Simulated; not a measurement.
# S8Zn2In4, a composed functional: a self-consistent calculation at fixed positions

Program: an electronic-structure code (development build), plane waves with its own PAW datasets. The cell is strained, with displaced atoms. It was generated, and needn't be a real material.

## Input

Lengths are in Å, energies in eV and positions fractional. Keys for the starting density, mixing and convergence are left out.

```yaml
crystal:
  lattice:
    - [-0.078363, 5.402081, 5.4167]
    - [5.309841, -0.035103, 5.373439]
    - [5.413859, 5.462838, -0.139121]
  atoms:
    - { symbol: S, position: [0.398647, 0.352507, 0.34815] }
    - { symbol: S, position: [0.366869, 0.865512, 0.883422] }
    - { symbol: S, position: [0.39621, 0.390771, 0.800523] }
    - { symbol: S, position: [0.83593, 0.433403, 0.877631] }
    - { symbol: S, position: [0.844528, 0.358584, 0.419052] }
    - { symbol: S, position: [0.8653, 0.847067, 0.881888] }
    - { symbol: S, position: [0.381773, 0.85663, 0.37507] }
    - { symbol: S, position: [0.866616, 0.823519, 0.418525] }
    - { symbol: Zn, position: [0.505753, 0.512028, 0.487023] }
    - { symbol: Zn, position: [0.76042, 0.747261, 0.755416] }
    - { symbol: In, position: [0.127611, 0.132976, 0.096562] }
    - { symbol: In, position: [0.620878, 0.141533, 0.094165] }
    - { symbol: In, position: [0.147495, 0.115412, 0.596422] }
    - { symbol: In, position: [0.128459, 0.592625, 0.140951] }
kpoints:
  mp_grid: { grid: [3, 3, 3], shift: [0.5, 0.0, 0.0] }
magnetization:
  spin_polarized: false
scf:
  occupations: { method: fermi_dirac }
  lower_state_search: "off"
hamiltonian:
  pseudopotentials: { kind: paw }
  xc: { exchange: slater, correlation: pbe }
basis:
  ecutwfc: 420
```

## Result

- Free energy: -34857.2658 eV per cell, -2489.8047 eV per atom (its zero depends on the PAW datasets)
- Energy extrapolated to zero smearing: -34857.2394 eV per cell
- Valence electrons: 124
- k-points at the start of the run: 14
- Spin: not polarised

Electrons near each atom are the smooth valence density's integral over a sphere (radii in Å: S 1.32, Zn 1.40, In 1.40). The spheres may overlap, only waves up to 11 Å⁻¹ are summed, and the values aren't ionic charges.

| Atom | Electrons |
|---|---|
| S 1 | 5.20 |
| S 2 | 5.13 |
| S 3 | 5.33 |
| S 4 | 5.39 |
| S 5 | 5.21 |
| S 6 | 5.29 |
| S 7 | 5.26 |
| S 8 | 5.17 |
| Zn 9 | 12.02 |
| Zn 10 | 12.24 |
| In 11 | 11.19 |
| In 12 | 11.27 |
| In 13 | 11.27 |
| In 14 | 11.24 |

Long-wave Fourier components of the smooth valence density, as its integral over the cell times exp(-iG·r), in electrons:

| h k l | d, Å | Re | Im |
|---|---|---|---|
| 0 0 1 | 6.396 | 3.23 | -2.40 |
| 1 0 0 | 6.303 | 1.01 | -3.18 |
| 0 1 0 | 6.235 | -0.54 | -3.24 |
| 1 1 1 | 6.182 | 1.37 | 5.33 |
| 1 1 0 | 5.462 | -2.78 | -1.09 |
| 1 0 1 | 5.449 | -3.20 | 1.68 |
| 0 1 1 | 5.399 | -1.85 | 0.19 |
| 1 0 -1 | 3.905 | 19.9 | 0.84 |
| 0 1 -1 | 3.892 | 19.3 | -4.08 |
| 1 1 2 | 3.844 | 19.8 | -7.79 |
| 1 -1 0 | 3.827 | 19.0 | -5.43 |
| 2 1 1 | 3.824 | 18.8 | -4.74 |
| 1 2 1 | 3.777 | 19.1 | -1.63 |
| 1 1 -1 | 3.338 | -19.4 | 20.6 |

This state isn't known to be the ground state.
